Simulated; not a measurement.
# GeCu2Se4Hg, r2SCAN with spin-orbit coupling: a self-consistent calculation at fixed positions

Program: an electronic-structure code (development build), plane waves with its own PAW datasets. The cell is a known structure type with other elements put in, at an estimated volume. It was generated, and needn't be a real material.

## Input

Lengths are in Å, energies in eV and positions fractional. Keys for the starting density, mixing and convergence are left out.

```yaml
crystal:
  lattice:
    - [0.0, 5.797131, 0.0]
    - [5.797131, 0.0, 0.0]
    - [2.898565, 2.898565, -5.573695]
  atoms:
    - { symbol: Ge, position: [0.5, 0.5, 0.0] }
    - { symbol: Cu, position: [0.25, 0.75, 0.5] }
    - { symbol: Cu, position: [0.75, 0.25, 0.5] }
    - { symbol: Se, position: [0.4042, 0.4042, 0.7326] }
    - { symbol: Se, position: [0.5958, 0.1368, 0.2674] }
    - { symbol: Se, position: [0.8632, 0.8632, 0.7326] }
    - { symbol: Se, position: [0.1368, 0.5958, 0.2674] }
    - { symbol: Hg, position: [0.0, 0.0, 0.0] }
kpoints:
  mp_grid: { grid: [4, 4, 3], shift: [0.5, 0.5, 0.0] }
magnetization:
  noncollinear: true
  spin_orbit: true
scf:
  occupations: { method: fermi_dirac }
hamiltonian:
  pseudopotentials: { kind: paw_fr }
  xc: r2scan
basis:
  ecutwfc: 500
```

## Result

- Free energy: -53263.9671 eV per cell, -6657.9959 eV per atom (its zero depends on the PAW datasets)
- Energy extrapolated to zero smearing: -53263.9639 eV per cell
- Valence electrons: 136
- k-points at the start of the run: 16
- Spin: spinor wavefunctions, with every site's spin moment under 0.01 μB

Electrons near each atom are the smooth valence density's integral over a sphere (radii in Å: Ge 1.40, Cu 1.40, Se 1.40, Hg 1.40). The spheres may overlap, only waves up to 11 Å⁻¹ are summed, and the values aren't ionic charges.

| Atom | Electrons |
|---|---|
| Ge 1 | 13.01 |
| Cu 2 | 18.53 |
| Cu 3 | 18.53 |
| Se 4 | 15.12 |
| Se 5 | 15.12 |
| Se 6 | 15.12 |
| Se 7 | 15.12 |
| Hg 8 | 18.55 |

Long-wave Fourier components of the smooth valence density, as its integral over the cell times exp(-iG·r), in electrons:

| h k l | d, Å | Re | Im |
|---|---|---|---|
| 0 0 1 | 5.574 | -11.6 | 0.00 |
| 0 1 1 | 5.143 | 0.09 | 0.00 |
| 1 0 1 | 5.143 | 0.09 | 0.00 |
| 0 1 0 | 5.143 | 0.09 | 0.00 |
| 1 0 0 | 5.143 | 0.09 | 0.00 |
| 1 1 1 | 4.099 | -5.54 | 0.00 |
| 1 -1 0 | 4.099 | -5.54 | 0.00 |
| 1 1 2 | 3.302 | 53.8 | -45.1 |
| 1 -1 1 | 3.302 | 53.8 | 45.1 |
| 1 -1 -1 | 3.302 | 53.8 | -45.1 |
| 1 1 0 | 3.302 | 53.8 | 45.1 |
| 0 1 2 | 3.128 | 7.85 | 0.00 |
| 1 0 2 | 3.128 | 7.85 | 0.00 |
| 0 1 -1 | 3.128 | 7.85 | 0.00 |

This state isn't known to be the ground state.
